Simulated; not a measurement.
# CsHgBr3, HSE06: a self-consistent calculation at fixed positions

Program: an electronic-structure code (development build), plane waves with its own PAW datasets. The cell matches entry 1010118 of the Crystallography Open Database, at 1.001 times its volume per atom.

## Input

Lengths are in Å, energies in eV and positions fractional. Keys for the starting density, mixing and convergence are left out.

```yaml
crystal:
  lattice:
    - [5.77184, 0.0, 0.0]
    - [0.0, 5.77184, 0.0]
    - [0.0, 0.0, 5.77184]
  atoms:
    - { symbol: Cs, position: [0.0, 0.0, 0.0] }
    - { symbol: Hg, position: [0.5, 0.5, 0.5] }
    - { symbol: Br, position: [0.0, 0.5, 0.5] }
    - { symbol: Br, position: [0.5, 0.0, 0.5] }
    - { symbol: Br, position: [0.5, 0.5, 0.0] }
kpoints:
  mp_grid: { grid: [2, 2, 2], shift: [0, 0, 0] }
magnetization:
  spin_polarized: false
scf:
  occupations: { method: fermi_dirac, width: 0.0118 }
hamiltonian:
  pseudopotentials: { kind: paw }
  xc: hse06
basis:
  ecutwfc: 420
```

## Result

The hybrid ran on the mesh above. Its free energy and density were then corrected to a 3×3×3 mesh, by adding the change that a PBE run showed between the two meshes.

- Free energy: -27852.5865 eV per cell, -5570.5173 eV per atom (its zero depends on the PAW datasets)
- Valence electrons: 50
- k-points at the start of the run: 4
- Spin: not polarised

Electrons near each atom are the smooth valence density's integral over a sphere (radii in Å: Cs 1.40, Hg 1.40, Br 1.40). The spheres may overlap, only waves up to 11 Å⁻¹ are summed, and the values aren't ionic charges.

| Atom | Electrons |
|---|---|
| Cs 1 | 6.67 |
| Hg 2 | 18.33 |
| Br 3 | 6.04 |
| Br 4 | 6.04 |
| Br 5 | 6.04 |

Long-wave Fourier components of the smooth valence density, as its integral over the cell times exp(-iG·r), in electrons:

| h k l | d, Å | Re | Im |
|---|---|---|---|
| 0 0 1 | 5.772 | -16.4 | 0.00 |
| 0 1 0 | 5.772 | -16.4 | 0.00 |
| 1 0 0 | 5.772 | -16.4 | 0.00 |
| 0 1 1 | 4.081 | 15.4 | 0.00 |
| 0 1 -1 | 4.081 | 15.4 | 0.00 |
| 1 0 1 | 4.081 | 15.4 | 0.00 |
| 1 0 -1 | 4.081 | 15.4 | 0.00 |
| 1 1 0 | 4.081 | 15.4 | 0.00 |
| 1 -1 0 | 4.081 | 15.4 | 0.00 |
| 1 1 1 | 3.332 | 0.40 | 0.00 |
| 1 1 -1 | 3.332 | 0.40 | 0.00 |
| 1 -1 1 | 3.332 | 0.40 | 0.00 |
| 1 -1 -1 | 3.332 | 0.40 | 0.00 |
| 0 0 2 | 2.886 | 22.7 | 0.00 |

This state isn't known to be the ground state.
